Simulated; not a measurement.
# Y4As4, PBE: a self-consistent calculation at fixed positions

Program: an electronic-structure code (development build), plane waves with its own PAW datasets. The cell is a known structure type with other elements put in, at an estimated volume. It was generated, and needn't be a real material.

## Input

Lengths are in Å, energies in eV and positions fractional. Keys for the starting density, mixing and convergence are left out.

```yaml
crystal:
  lattice:
    - [3.990109, 0.0, 0.0]
    - [-1.995054, 3.455539, 0.0]
    - [0.0, 0.0, 13.345794]
  atoms:
    - { symbol: "Y", position: [0.33333, 0.66667, 0.125] }
    - { symbol: "Y", position: [0.66666, 0.33333, 0.625] }
    - { symbol: "Y", position: [0.33333, 0.66667, 0.375] }
    - { symbol: "Y", position: [0.66667, 0.33334, 0.875] }
    - { symbol: As, position: [0.0, 0.0, 0.0] }
    - { symbol: As, position: [0.0, 0.0, 0.5] }
    - { symbol: As, position: [0.66667, 0.33333, 0.25] }
    - { symbol: As, position: [0.33334, 0.66667, 0.75] }
kpoints:
  mp_grid: { grid: [5, 5, 2], shift: [0.0, 0.0, 0.0] }
magnetization:
  spin_polarized: false
scf:
  occupations: { method: fermi_dirac }
  lower_state_search: "off"
hamiltonian:
  pseudopotentials: { kind: paw }
  xc: pbe
basis:
  ecutwfc: 420
```

## Result

- Free energy: -34830.6006 eV per cell, -4353.8251 eV per atom (its zero depends on the PAW datasets)
- Energy extrapolated to zero smearing: -34830.5782 eV per cell
- Valence electrons: 104
- k-points at the start of the run: 10
- Spin: not polarised

Electrons near each atom are the smooth valence density's integral over a sphere (radii in Å: Y 1.40, As 1.40). The spheres may overlap, only waves up to 11 Å⁻¹ are summed, and the values aren't ionic charges.

| Atom | Electrons |
|---|---|
| Y 1 | 8.95 |
| Y 2 | 8.95 |
| Y 3 | 8.95 |
| Y 4 | 8.95 |
| As 5 | 14.32 |
| As 6 | 14.32 |
| As 7 | 14.33 |
| As 8 | 14.33 |

Long-wave Fourier components of the smooth valence density, as the integral over the cell of the density times exp(-iG·r), in electrons:

| h k l | d, Å | Re | Im |
|---|---|---|---|
| 0 1 0 | 3.455 | -1.13 | 0.00 |
| 1 0 0 | 3.455 | -1.13 | 0.00 |
| 1 -1 0 | 3.455 | -1.13 | 0.00 |
| 1 0 1 | 3.345 | 4.36 | 0.00 |
| 1 0 -1 | 3.345 | -4.36 | 0.00 |
| 0 1 1 | 3.345 | -4.36 | 0.00 |
| 0 1 -1 | 3.345 | 4.36 | 0.00 |
| 1 -1 1 | 3.345 | -4.36 | 0.00 |
| 1 -1 -1 | 3.345 | 4.36 | 0.00 |
| 0 0 4 | 3.336 | 20.0 | 0.00 |
| 1 0 2 | 3.068 | 30.9 | 0.00 |
| 1 0 -2 | 3.068 | 30.9 | 0.00 |
| 0 1 2 | 3.068 | 30.9 | 0.00 |
| 0 1 -2 | 3.068 | 30.9 | 0.00 |

This state isn't known to be the ground state.
